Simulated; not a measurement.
# Ru4Se8, a composed functional: a self-consistent calculation at fixed positions

Program: an electronic-structure code (development build), plane waves with its own PAW datasets. The cell is a known structure type with other elements put in, at an estimated volume. It was generated, and needn't be a real material.

## Input

Lengths are in Å, energies in eV and positions fractional. Keys for the starting density, mixing and convergence are left out.

```yaml
crystal:
  lattice:
    - [5.933876, 0.0, 0.0]
    - [0.0, 5.933876, 0.0]
    - [0.0, 0.0, 5.933876]
  atoms:
    - { symbol: Ru, position: [0.0, 0.0, 0.0] }
    - { symbol: Ru, position: [0.5, 0.0, 0.5] }
    - { symbol: Ru, position: [0.5, 0.5, 0.0] }
    - { symbol: Ru, position: [0.0, 0.5, 0.5] }
    - { symbol: Se, position: [0.382, 0.382, 0.382] }
    - { symbol: Se, position: [0.118, 0.618, 0.882] }
    - { symbol: Se, position: [0.882, 0.118, 0.618] }
    - { symbol: Se, position: [0.618, 0.882, 0.118] }
    - { symbol: Se, position: [0.618, 0.618, 0.618] }
    - { symbol: Se, position: [0.882, 0.382, 0.118] }
    - { symbol: Se, position: [0.118, 0.882, 0.382] }
    - { symbol: Se, position: [0.382, 0.118, 0.882] }
kpoints:
  mp_grid: { grid: [3, 3, 3], shift: [0.5, 0.5, 0.5] }
magnetization:
  spin_polarized: false
scf:
  occupations: { method: fermi_dirac }
  lower_state_search: "off"
hamiltonian:
  pseudopotentials: { kind: paw }
  xc:
    exchange: { pbe: { weight: 1.0, kappa: 0.641, mu: 0.2574 } }
    correlation: pbesol
basis:
  ecutwfc: 420
```

## Result

- Free energy: -67565.7675 eV per cell, -5630.4806 eV per atom (its zero depends on the PAW datasets)
- Energy extrapolated to zero smearing: -67565.7657 eV per cell
- Valence electrons: 192
- k-points at the start of the run: 4
- Spin: not polarised

Electrons near each atom are the smooth valence density's integral over a sphere (radii in Å: Ru 1.40, Se 1.40). The spheres may overlap, only waves up to 11 Å⁻¹ are summed, and the values aren't ionic charges.

| Atom | Electrons |
|---|---|
| Ru 1 | 15.46 |
| Ru 2 | 15.46 |
| Ru 3 | 15.46 |
| Ru 4 | 15.46 |
| Se 5 | 15.26 |
| Se 6 | 15.26 |
| Se 7 | 15.26 |
| Se 8 | 15.26 |
| Se 9 | 15.26 |
| Se 10 | 15.26 |
| Se 11 | 15.26 |
| Se 12 | 15.26 |

Long-wave Fourier components of the smooth valence density, as its integral over the cell times exp(-iG·r), in electrons:

| h k l | d, Å | Re | Im |
|---|---|---|---|
| 1 1 1 | 3.426 | 5.68 | 0.00 |
| 1 1 -1 | 3.426 | 5.68 | 0.00 |
| 1 -1 1 | 3.426 | 5.68 | 0.00 |
| 1 -1 -1 | 3.426 | 5.68 | 0.00 |
| 0 0 2 | 2.967 | 46.0 | 0.00 |
| 0 2 0 | 2.967 | 46.0 | 0.00 |
| 2 0 0 | 2.967 | 46.0 | 0.00 |
| 0 2 1 | 2.654 | 53.5 | 0.00 |
| 0 2 -1 | 2.654 | -53.5 | 0.00 |
| 1 0 2 | 2.654 | 53.5 | 0.00 |
| 1 0 -2 | 2.654 | -53.5 | 0.00 |
| 2 1 0 | 2.654 | 53.5 | 0.00 |
| 2 -1 0 | 2.654 | -53.5 | 0.00 |
| 1 1 2 | 2.422 | -36.9 | 0.00 |

This state isn't known to be the ground state.
